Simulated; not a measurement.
# Mg5N2Be2Ce4, r2SCAN: a self-consistent calculation at fixed positions

Program: an electronic-structure code (development build), plane waves with its own PAW datasets. The cell is a stack of two films. It was generated, and needn't be a real material.

## Input

Lengths are in Å, energies in eV and positions fractional. Keys for the starting density, mixing and convergence are left out.

```yaml
crystal:
  lattice:
    - [3.36267, 0.01841, 0.03095]
    - [0.741108, 3.205186, -0.000771]
    - [0.232846, -0.059338, 25.447204]
  atoms:
    - { symbol: Mg, position: [0.91142, 0.307065, 0.060559] }
    - { symbol: "N", position: [0.29338, 0.609995, 0.108921] }
    - { symbol: "N", position: [0.637991, 0.957869, 0.024997] }
    - { symbol: Be, position: [0.276609, 0.593128, 0.01768] }
    - { symbol: Be, position: [0.648974, 0.980388, 0.122179] }
    - { symbol: Ce, position: [0.572219, 0.176412, 0.212541] }
    - { symbol: Ce, position: [0.566536, 0.179762, 0.419296] }
    - { symbol: Ce, position: [0.527447, 0.188809, 0.623542] }
    - { symbol: Ce, position: [0.591283, 0.20479, 0.833312] }
    - { symbol: Mg, position: [0.07336, 0.682099, 0.309971] }
    - { symbol: Mg, position: [0.044645, 0.687248, 0.51825] }
    - { symbol: Mg, position: [0.052855, 0.653749, 0.728311] }
    - { symbol: Mg, position: [0.063861, 0.699044, 0.9319] }
kpoints:
  mp_grid: { grid: [6, 6, 1], shift: [0.0, 0.0, 0.0] }
magnetization:
  spin_polarized: false
scf:
  occupations: { method: fermi_dirac }
  lower_state_search: standard
hamiltonian:
  pseudopotentials: { kind: paw }
  xc: r2scan
basis:
  ecutwfc: 500
```

## Result

- Free energy: -36941.8805 eV per cell, -2841.6831 eV per atom (its zero depends on the PAW datasets)
- Energy extrapolated to zero smearing: -36941.4380 eV per cell
- Valence electrons: 112
- k-points at the start of the run: 20
- Spin: not polarised

Electrons near each atom are the smooth valence density's integral over a sphere (radii in Å: Mg 1.40, N 1.02, Be 1.31, Ce 1.40). The spheres may overlap, only waves up to 11 Å⁻¹ are summed, and the values aren't ionic charges.

| Atom | Electrons |
|---|---|
| Mg 1 | 9.84 |
| N 2 | 4.69 |
| N 3 | 4.80 |
| Be 4 | 2.04 |
| Be 5 | 2.03 |
| Ce 6 | 9.52 |
| Ce 7 | 9.39 |
| Ce 8 | 9.38 |
| Ce 9 | 9.40 |
| Mg 10 | 8.87 |
| Mg 11 | 8.88 |
| Mg 12 | 8.85 |
| Mg 13 | 8.92 |

Long-wave Fourier components of the smooth valence density, as its integral over the cell times exp(-iG·r), in electrons:

| h k l | d, Å | Re | Im |
|---|---|---|---|
| 0 0 1 | 25.444 | 5.42 | -2.05 |
| 0 0 2 | 12.722 | 4.42 | -3.17 |
| 0 0 3 | 8.481 | 1.90 | -4.09 |
| 0 0 4 | 6.361 | 2.16 | -6.11 |
| 0 0 5 | 5.089 | -4.45 | -9.48 |
| 0 0 6 | 4.241 | -6.97 | -5.30 |
| 0 0 7 | 3.635 | -7.99 | -4.96 |
| 1 0 0 | 3.272 | 11.1 | 0.48 |
| 1 0 1 | 3.253 | 3.31 | 6.72 |
| 1 0 -1 | 3.237 | 1.49 | 0.98 |
| 0 1 0 | 3.201 | -6.47 | 4.88 |
| 1 0 2 | 3.183 | 6.91 | 6.18 |
| 0 0 8 | 3.180 | -11.1 | 1.23 |
| 0 1 -1 | 3.178 | 2.73 | -1.76 |

This state isn't known to be the ground state.
